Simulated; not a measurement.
# RhLiF2, HSE06: a self-consistent calculation at fixed positions

Program: an electronic-structure code (development build), plane waves with its own PAW datasets. The cell is a known structure type with other elements put in, then strained and with its atoms displaced. It was generated, and needn't be a real material.

## Input

Lengths are in Å, energies in eV and positions fractional. Keys for the starting density, mixing and convergence are left out.

```yaml
crystal:
  lattice:
    - [3.17424, 0.075092, 0.112479]
    - [-1.522088, 2.710532, -0.068322]
    - [-1.387909, 0.856459, 4.793981]
  atoms:
    - { symbol: Rh, position: [0.010099, 0.043198, 0.985018], spin: 1.0 }
    - { symbol: Li, position: [0.429114, 0.553646, 0.416872] }
    - { symbol: F, position: [0.328847, 0.748322, 0.844664] }
    - { symbol: F, position: [0.769287, 0.342028, 0.27519] }
kpoints:
  mp_grid: { grid: [6, 7, 4], shift: [0, 0, 0] }
magnetization:
  spin_polarized: true
scf:
  occupations: { method: fermi_dirac, width: 0.0305 }
hamiltonian:
  pseudopotentials: { kind: paw }
  xc: hse06
basis:
  ecutwfc: 420
```

## Result

- Free energy: -8224.4311 eV per cell, -2056.1078 eV per atom (its zero depends on the PAW datasets)
- Energy extrapolated to zero smearing: -8224.4311 eV per cell
- Valence electrons: 34
- k-points at the start of the run: 86
- Spin: collinear
- Total spin moment of the cell: about 2.0 μB

Electrons near each atom are the smooth valence density's integral over a sphere (radii in Å: Rh 1.40, Li 1.40, F 0.96). The spheres may overlap, only waves up to 11 Å⁻¹ are summed, and the values aren't ionic charges. The spin moments are the program's own, from other spheres that don't overlap.

| Atom | Electrons | Spin moment, μB |
|---|---|---|
| Rh 1 | 16.67 | 1.34 |
| Li 2 | 3.37 | 0.00 |
| F 3 | 6.93 | 0.16 |
| F 4 | 6.80 | 0.07 |

Long-wave Fourier components of the smooth valence density, as its integral over the cell times exp(-iG·r), in electrons:

| h k l | d, Å | Re | Im |
|---|---|---|---|
| 0 0 1 | 4.845 | 14.5 | -0.89 |
| 1 0 0 | 2.780 | 6.76 | -0.80 |
| 0 1 0 | 2.704 | 5.06 | -1.30 |
| 1 -1 -1 | 2.611 | 10.4 | 1.55 |
| 1 -1 0 | 2.577 | 1.56 | 3.39 |
| 1 0 -1 | 2.564 | 1.06 | -2.33 |
| 0 1 1 | 2.559 | 3.09 | 4.79 |
| 0 0 2 | 2.422 | 2.93 | 9.03 |
| 1 0 1 | 2.283 | 15.6 | -3.73 |
| 0 1 -1 | 2.203 | 16.0 | -3.28 |
| 1 -1 -2 | 2.095 | 15.0 | 5.33 |
| 1 -1 1 | 2.043 | 1.51 | 2.66 |
| 0 1 2 | 1.985 | 5.02 | -0.64 |
| 1 0 -2 | 1.961 | 3.50 | -1.59 |

This state isn't known to be the ground state.
